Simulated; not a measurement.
# RuHf, PBE: a self-consistent calculation at fixed positions

Program: an electronic-structure code (development build), plane waves with its own PAW datasets. The cell is a known structure type with other elements put in, then strained and with its atoms displaced. It was generated, and needn't be a real material.

## Input

Lengths are in Å, energies in eV and positions fractional. Keys for the starting density, mixing and convergence are left out.

```yaml
crystal:
  lattice:
    - [2.986486, 0.028162, -0.016398]
    - [0.028162, 2.97244, -0.022416]
    - [-0.021977, -0.030043, 3.869581]
  atoms:
    - { symbol: Ru, position: [0.594547, 0.499536, 0.519401] }
    - { symbol: Hf, position: [0.963145, 0.96981, 0.025498] }
kpoints:
  mp_grid: { grid: [6, 6, 5], shift: [0.0, 0.0, 0.5] }
magnetization:
  spin_polarized: false
scf:
  occupations: { method: fermi_dirac }
  lower_state_search: "off"
hamiltonian:
  pseudopotentials: { kind: paw }
  xc: pbe
basis:
  ecutwfc: 420
```

## Result

- Free energy: -21600.6049 eV per cell, -10800.3024 eV per atom (its zero depends on the PAW datasets)
- Energy extrapolated to zero smearing: -21600.5841 eV per cell
- Valence electrons: 42
- k-points at the start of the run: 92
- Spin: not polarised

Electrons near each atom are the smooth valence density's integral over a sphere (radii in Å: Ru 1.40, Hf 1.40). The spheres may overlap, only waves up to 11 Å⁻¹ are summed, and the values aren't ionic charges.

| Atom | Electrons |
|---|---|
| Ru 1 | 15.31 |
| Hf 2 | 24.25 |

Long-wave Fourier components of the smooth valence density, as its integral over the cell times exp(-iG·r), in electrons:

| h k l | d, Å | Re | Im |
|---|---|---|---|
| 0 0 1 | 3.869 | 8.12 | -1.77 |
| 1 0 0 | 2.986 | 8.92 | 9.45 |
| 0 1 0 | 2.972 | 7.36 | 3.25 |
| 1 0 -1 | 2.377 | 20.0 | 2.15 |
| 0 1 -1 | 2.374 | 21.0 | 5.89 |
| 1 0 1 | 2.351 | 19.8 | -3.78 |
| 0 1 1 | 2.340 | 21.5 | -0.44 |
| 1 1 0 | 2.126 | 17.1 | 1.74 |
| 1 -1 0 | 2.087 | 17.8 | -2.96 |
| 0 0 2 | 1.935 | 16.2 | -4.96 |
| 1 1 -1 | 1.878 | 4.84 | 8.48 |
| 1 1 1 | 1.849 | 6.89 | 6.08 |
| 1 -1 1 | 1.839 | 7.15 | 1.95 |
| 1 -1 -1 | 1.834 | 6.32 | 4.42 |

This state isn't known to be the ground state.
